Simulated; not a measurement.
# V2F4, r2SCAN: a self-consistent calculation at fixed positions

Program: an electronic-structure code (development build), plane waves with its own PAW datasets. The cell is a known structure type with other elements put in, at an estimated volume. It was generated, and needn't be a real material.

## Input

Lengths are in Å, energies in eV and positions fractional. Keys for the starting density, mixing and convergence are left out.

```yaml
crystal:
  lattice:
    - [4.81306526, 0.0, 0.0]
    - [0.0, 4.81306526, 0.0]
    - [0.0, 0.0, 3.16387652]
  atoms:
    - { symbol: V, position: [0.0, 0.0, 0.0], spin: -0.58 }
    - { symbol: V, position: [0.5, 0.5, 0.5], spin: -0.58 }
    - { symbol: F, position: [0.304, 0.304, 0.0], spin: 0.6 }
    - { symbol: F, position: [0.696, 0.696, 0.0], spin: 0.6 }
    - { symbol: F, position: [0.804, 0.196, 0.5], spin: 0.6 }
    - { symbol: F, position: [0.196, 0.804, 0.5], spin: 0.6 }
kpoints:
  mp_grid: { grid: [4, 4, 6], shift: [0.0, 0.0, 0.0] }
magnetization:
  spin_polarized: true
scf:
  occupations: { method: gaussian, width: 0.0746 }
hamiltonian:
  pseudopotentials: { kind: paw }
  xc: r2scan
basis:
  ecutwfc: 500
```

## Result

- Free energy: -9079.7671 eV per cell, -1513.2945 eV per atom (its zero depends on the PAW datasets)
- Valence electrons: 54
- Spin: collinear
- Total spin moment of the cell: about -6.0 μB

Electrons near each atom are the smooth valence density's integral over a sphere (radii in Å: V 1.40, F 0.96). The spheres may overlap, only waves up to 11 Å⁻¹ are summed, and the values aren't ionic charges. The spin moments are the program's own, from other spheres that don't overlap.

| Atom | Electrons | Spin moment, μB |
|---|---|---|
| V 1 | 12.32 | -2.27 |
| V 2 | 12.32 | -2.27 |
| F 3 | 6.79 | -0.04 |
| F 4 | 6.79 | -0.04 |
| F 5 | 6.79 | -0.04 |
| F 6 | 6.79 | -0.04 |

Long-wave Fourier components of the smooth valence density, as its integral over the cell times exp(-iG·r), in electrons:

| h k l | d, Å | Re | Im |
|---|---|---|---|
| 1 1 0 | 3.403 | 20.6 | 0.00 |
| 1 -1 0 | 3.403 | 20.6 | 0.00 |
| 0 1 1 | 2.644 | 8.56 | 0.00 |
| 0 1 -1 | 2.644 | 8.56 | 0.00 |
| 1 0 1 | 2.644 | 8.56 | 0.00 |
| 1 0 -1 | 2.644 | 8.56 | 0.00 |
| 0 2 0 | 2.406 | -0.59 | 0.00 |
| 2 0 0 | 2.406 | -0.59 | 0.00 |
| 1 1 1 | 2.317 | -16.4 | 0.00 |
| 1 1 -1 | 2.317 | -16.4 | 0.00 |
| 1 -1 1 | 2.317 | 16.4 | 0.00 |
| 1 -1 -1 | 2.317 | 16.4 | 0.00 |
| 1 2 0 | 2.152 | 10.2 | 0.00 |
| 1 -2 0 | 2.152 | -10.2 | 0.00 |

This state isn't known to be the ground state.
